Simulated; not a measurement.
# OsHf, PBE0: a self-consistent calculation at fixed positions

Program: an electronic-structure code (development build), plane waves with its own PAW datasets. The cell matches entry 1523505 of the Crystallography Open Database, at 1.026 times its volume per atom.

## Input

Lengths are in Å, energies in eV and positions fractional. Keys for the starting density, mixing and convergence are left out.

```yaml
crystal:
  lattice:
    - [3.266754, 0.0, 0.0]
    - [0.0, 3.266754, 0.0]
    - [0.0, 0.0, 3.266754]
  atoms:
    - { symbol: Os, position: [0.5, 0.5, 0.5] }
    - { symbol: Hf, position: [0.0, 0.0, 0.0] }
kpoints:
  mp_grid: { grid: [4, 4, 4], shift: [0, 0, 0] }
magnetization:
  spin_polarized: false
scf:
  occupations: { method: cold, width: 0.0485 }
hamiltonian:
  pseudopotentials: { kind: paw }
  xc: pbe0
basis:
  ecutwfc: 420
```

## Result

The hybrid ran on the mesh above. Its free energy and density were then corrected to a 6×6×6 mesh, by adding the change that a PBE run showed between the two meshes.

- Free energy: -27104.2645 eV per cell, -13552.1323 eV per atom (its zero depends on the PAW datasets)
- Valence electrons: 42
- k-points at the start of the run: 10
- Spin: not polarised

Electrons near each atom are the smooth valence density's integral over a sphere (radii in Å: Os 1.40, Hf 1.40). The spheres may overlap, only waves up to 11 Å⁻¹ are summed, and the values aren't ionic charges.

| Atom | Electrons |
|---|---|
| Os 1 | 14.92 |
| Hf 2 | 24.08 |

Long-wave Fourier components of the smooth valence density, as its integral over the cell times exp(-iG·r), in electrons:

| h k l | d, Å | Re | Im |
|---|---|---|---|
| 0 0 1 | 3.267 | 8.42 | 0.00 |
| 0 1 0 | 3.267 | 8.42 | 0.00 |
| 1 0 0 | 3.267 | 8.42 | 0.00 |
| 0 1 1 | 2.310 | 20.5 | 0.00 |
| 0 1 -1 | 2.310 | 20.5 | 0.00 |
| 1 0 1 | 2.310 | 20.5 | 0.00 |
| 1 0 -1 | 2.310 | 20.5 | 0.00 |
| 1 1 0 | 2.310 | 20.5 | 0.00 |
| 1 -1 0 | 2.310 | 20.5 | 0.00 |
| 1 1 1 | 1.886 | 6.85 | 0.00 |
| 1 1 -1 | 1.886 | 6.85 | 0.00 |
| 1 -1 1 | 1.886 | 6.85 | 0.00 |
| 1 -1 -1 | 1.886 | 6.85 | 0.00 |
| 0 0 2 | 1.633 | 12.3 | 0.00 |

This state isn't known to be the ground state.
